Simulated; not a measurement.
# W2Li2O8Au, r2SCAN: a self-consistent calculation at fixed positions

Program: an electronic-structure code (development build), plane waves with its own PAW datasets. The cell is a known structure type with other elements put in, at an estimated volume. It was generated, and needn't be a real material.

## Input

Lengths are in Å, energies in eV and positions fractional. Keys for the starting density, mixing and convergence are left out.

```yaml
crystal:
  lattice:
    - [4.980741, 0.0, 0.0]
    - [-2.443486, 5.134406, 0.0]
    - [0.153107, 2.218932, 5.494984]
  atoms:
    - { symbol: W, position: [0.2643, 0.5337, 0.6649] }
    - { symbol: W, position: [0.7357, 0.4663, 0.3351] }
    - { symbol: Li, position: [0.027, 0.072, 0.254] }
    - { symbol: Li, position: [0.973, 0.928, 0.746] }
    - { symbol: O, position: [0.9678, 0.2421, 0.9231] }
    - { symbol: O, position: [0.0322, 0.7579, 0.0769] }
    - { symbol: O, position: [0.5136, 0.7499, 0.81] }
    - { symbol: O, position: [0.4864, 0.2501, 0.19] }
    - { symbol: O, position: [0.5482, 0.7218, 0.3299] }
    - { symbol: O, position: [0.4518, 0.2782, 0.6701] }
    - { symbol: O, position: [0.0437, 0.7276, 0.543] }
    - { symbol: O, position: [0.9563, 0.2724, 0.457] }
    - { symbol: Au, position: [0.5, 0.0, 0.0] }
kpoints:
  mp_grid: { grid: [4, 4, 4], shift: [0.0, 0.5, 0.5] }
magnetization:
  spin_polarized: false
scf:
  occupations: { method: fermi_dirac, width: 0.012 }
  lower_state_search: "off"
hamiltonian:
  pseudopotentials: { kind: paw }
  xc: r2scan
basis:
  ecutwfc: 500
```

## Result

- Free energy: -38920.4052 eV per cell, -2993.8773 eV per atom (its zero depends on the PAW datasets)
- Energy extrapolated to zero smearing: -38920.4040 eV per cell
- Valence electrons: 101
- k-points at the start of the run: 32
- Spin: not polarised

Electrons near each atom are the smooth valence density's integral over a sphere (radii in Å: W 1.40, Li 1.40, O 0.95, Au 1.40). The spheres may overlap, only waves up to 11 Å⁻¹ are summed, and the values aren't ionic charges.

| Atom | Electrons |
|---|---|
| W 1 | 13.37 |
| W 2 | 13.37 |
| Li 3 | 3.34 |
| Li 4 | 3.34 |
| O 5 | 5.81 |
| O 6 | 5.81 |
| O 7 | 5.80 |
| O 8 | 5.80 |
| O 9 | 5.78 |
| O 10 | 5.78 |
| O 11 | 5.78 |
| O 12 | 5.78 |
| Au 13 | 18.07 |

Long-wave Fourier components of the smooth valence density, as its integral over the cell times exp(-iG·r), in electrons:

| h k l | d, Å | Re | Im |
|---|---|---|---|
| 0 0 1 | 5.495 | 2.64 | 0.00 |
| 0 1 0 | 4.761 | -3.43 | 0.00 |
| 0 1 1 | 4.536 | 23.4 | 0.00 |
| 1 -1 0 | 4.413 | -13.0 | 0.00 |
| 1 0 0 | 4.411 | -12.2 | 0.00 |
| 1 0 1 | 3.823 | 3.32 | 0.00 |
| 1 -1 -1 | 3.729 | 5.35 | 0.00 |
| 1 -1 1 | 3.211 | -26.1 | 0.00 |
| 1 0 -1 | 3.153 | -24.9 | 0.00 |
| 0 1 -1 | 3.074 | 24.4 | 0.00 |
| 0 1 2 | 2.895 | 15.6 | 0.00 |
| 1 1 1 | 2.794 | -22.8 | 0.00 |
| 1 -2 -1 | 2.758 | -21.9 | 0.00 |
| 0 0 2 | 2.748 | 2.32 | 0.00 |

This state isn't known to be the ground state.
